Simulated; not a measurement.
# Rb2F8Au2, PBE: a self-consistent calculation at fixed positions

Program: an electronic-structure code (development build), plane waves with its own PAW datasets. The cell is a crystal's, with a point defect. It was generated, and needn't be a real material.

## Input

Lengths are in Å, energies in eV and positions fractional. Keys for the starting density, mixing and convergence are left out.

```yaml
crystal:
  lattice:
    - [0.070269, 6.094365, -0.074766]
    - [6.179675, 0.070269, -0.058023]
    - [3.1806, 3.153998, -5.913075]
  atoms:
    - { symbol: Rb, position: [0.280971, 0.277836, 0.48733] }
    - { symbol: Rb, position: [0.731877, 0.740286, 0.494724] }
    - { symbol: F, position: [0.79781, 0.295916, 0.75755] }
    - { symbol: F, position: [0.28906, 0.43768, 0.772432] }
    - { symbol: Au, position: [0.435607, 0.956362, 0.776489] }
    - { symbol: F, position: [0.957991, 0.772741, 0.757265] }
    - { symbol: F, position: [0.708611, 0.571568, 0.216437] }
    - { symbol: F, position: [0.212165, 0.712136, 0.244683] }
    - { symbol: F, position: [0.98785, 0.183876, 0.286485] }
    - { symbol: F, position: [0.560564, 0.029514, 0.232094] }
    - { symbol: F, position: [0.502261, 0.002903, 0.9969] }
    - { symbol: Au, position: [0.008423, 0.493884, 0.007928] }
kpoints:
  mp_grid: { grid: [4, 4, 3], shift: [0.0, 0.5, 0.0] }
magnetization:
  spin_polarized: false
scf:
  occupations: { method: fermi_dirac }
  lower_state_search: "off"
hamiltonian:
  pseudopotentials: { kind: paw }
  xc: pbe
basis:
  ecutwfc: 420
```

## Result

- Free energy: -39290.7448 eV per cell, -3274.2287 eV per atom (its zero depends on the PAW datasets)
- Energy extrapolated to zero smearing: -39290.6105 eV per cell
- Valence electrons: 112
- k-points at the start of the run: 24
- Spin: not polarised

Electrons near each atom are the smooth valence density's integral over a sphere (radii in Å: Rb 1.40, F 0.96, Au 1.40). The spheres may overlap, only waves up to 11 Å⁻¹ are summed, and the values aren't ionic charges.

| Atom | Electrons |
|---|---|
| Rb 1 | 7.52 |
| Rb 2 | 7.52 |
| F 3 | 6.51 |
| F 4 | 6.66 |
| Au 5 | 17.66 |
| F 6 | 6.61 |
| F 7 | 6.64 |
| F 8 | 6.52 |
| F 9 | 6.62 |
| F 10 | 6.52 |
| F 11 | 6.48 |
| Au 12 | 17.78 |

Long-wave Fourier components of the smooth valence density, as its integral over the cell times exp(-iG·r), in electrons:

| h k l | d, Å | Re | Im |
|---|---|---|---|
| 0 0 1 | 5.845 | 13.8 | 8.25 |
| 0 1 1 | 5.504 | -7.52 | 9.16 |
| 1 0 1 | 5.457 | 13.6 | -9.94 |
| 0 1 0 | 5.421 | -0.87 | 3.43 |
| 1 0 0 | 5.349 | -0.42 | -2.39 |
| 1 1 1 | 4.387 | -17.1 | -9.31 |
| 1 -1 0 | 4.290 | -29.6 | 1.29 |
| 1 1 2 | 3.561 | -22.2 | 4.49 |
| 1 -1 1 | 3.465 | -26.0 | -7.81 |
| 1 1 0 | 3.458 | -32.7 | -3.61 |
| 1 -1 -1 | 3.451 | -34.9 | 5.96 |
| 0 1 2 | 3.324 | -11.8 | 1.90 |
| 1 0 2 | 3.319 | 15.7 | -0.24 |
| 0 1 -1 | 3.268 | -5.77 | -3.76 |

This state isn't known to be the ground state.
